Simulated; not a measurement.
# Tl4Br5Na, PBE: a self-consistent calculation at fixed positions

Program: an electronic-structure code (development build), plane waves with its own PAW datasets. The cell is a stack of two films. It was generated, and needn't be a real material.

## Input

Lengths are in Å, energies in eV and positions fractional. Keys for the starting density, mixing and convergence are left out.

```yaml
crystal:
  lattice:
    - [4.089062, 0.032307, 0.013141]
    - [0.032307, 4.127068, -0.017812]
    - [0.058682, -0.079537, 18.558349]
  atoms:
    - { symbol: Tl, position: [0.186841, 0.965248, 0.150563] }
    - { symbol: Tl, position: [0.175192, 0.937148, 0.351583] }
    - { symbol: Tl, position: [0.171928, 0.958212, 0.560536] }
    - { symbol: Tl, position: [0.142103, 0.925036, 0.764118] }
    - { symbol: Br, position: [0.692579, 0.431178, 0.041902] }
    - { symbol: Br, position: [0.646781, 0.436319, 0.253214] }
    - { symbol: Br, position: [0.699651, 0.456205, 0.458135] }
    - { symbol: Br, position: [0.681758, 0.469768, 0.661437] }
    - { symbol: Na, position: [0.82628, 0.177384, 0.906299] }
    - { symbol: Br, position: [0.320604, 0.662032, 0.904604] }
kpoints:
  mp_grid: { grid: [5, 4, 1], shift: [0.5, 0.5, 0.5] }
magnetization:
  spin_polarized: false
scf:
  occupations: { method: fermi_dirac }
  lower_state_search: "off"
hamiltonian:
  pseudopotentials: { kind: paw }
  xc: pbe
basis:
  ecutwfc: 420
```

## Result

- Free energy: -61187.4093 eV per cell, -6118.7409 eV per atom (its zero depends on the PAW datasets)
- Energy extrapolated to zero smearing: -61187.4077 eV per cell
- Valence electrons: 96
- k-points at the start of the run: 10
- Spin: not polarised

Electrons near each atom are the smooth valence density's integral over a sphere (radii in Å: Tl 1.40, Br 1.40, Na 1.40). The spheres may overlap, only waves up to 11 Å⁻¹ are summed, and the values aren't ionic charges.

| Atom | Electrons |
|---|---|
| Tl 1 | 11.11 |
| Tl 2 | 11.12 |
| Tl 3 | 11.12 |
| Tl 4 | 11.16 |
| Br 5 | 6.06 |
| Br 6 | 6.03 |
| Br 7 | 6.02 |
| Br 8 | 6.02 |
| Na 9 | 8.29 |
| Br 10 | 6.10 |

Long-wave Fourier components of the smooth valence density, as its integral over the cell times exp(-iG·r), in electrons:

| h k l | d, Å | Re | Im |
|---|---|---|---|
| 0 0 1 | 18.558 | -1.51 | 0.99 |
| 0 0 2 | 9.279 | -2.78 | 2.24 |
| 0 0 3 | 6.186 | -4.19 | 4.09 |
| 0 0 4 | 4.639 | -8.35 | -0.33 |
| 0 1 0 | 4.127 | 17.8 | 3.27 |
| 1 0 0 | 4.089 | 11.4 | -12.6 |
| 0 1 -1 | 4.036 | -2.90 | -5.76 |
| 0 1 1 | 4.021 | -4.48 | -4.78 |
| 1 0 1 | 3.998 | -3.91 | 10.3 |
| 1 0 -1 | 3.987 | 0.68 | 2.76 |
| 0 1 -2 | 3.783 | -8.28 | -5.05 |
| 0 1 2 | 3.758 | -5.73 | -5.89 |
| 1 0 2 | 3.751 | -6.42 | 10.4 |
| 1 0 -2 | 3.733 | 0.54 | 6.94 |

This state isn't known to be the ground state.
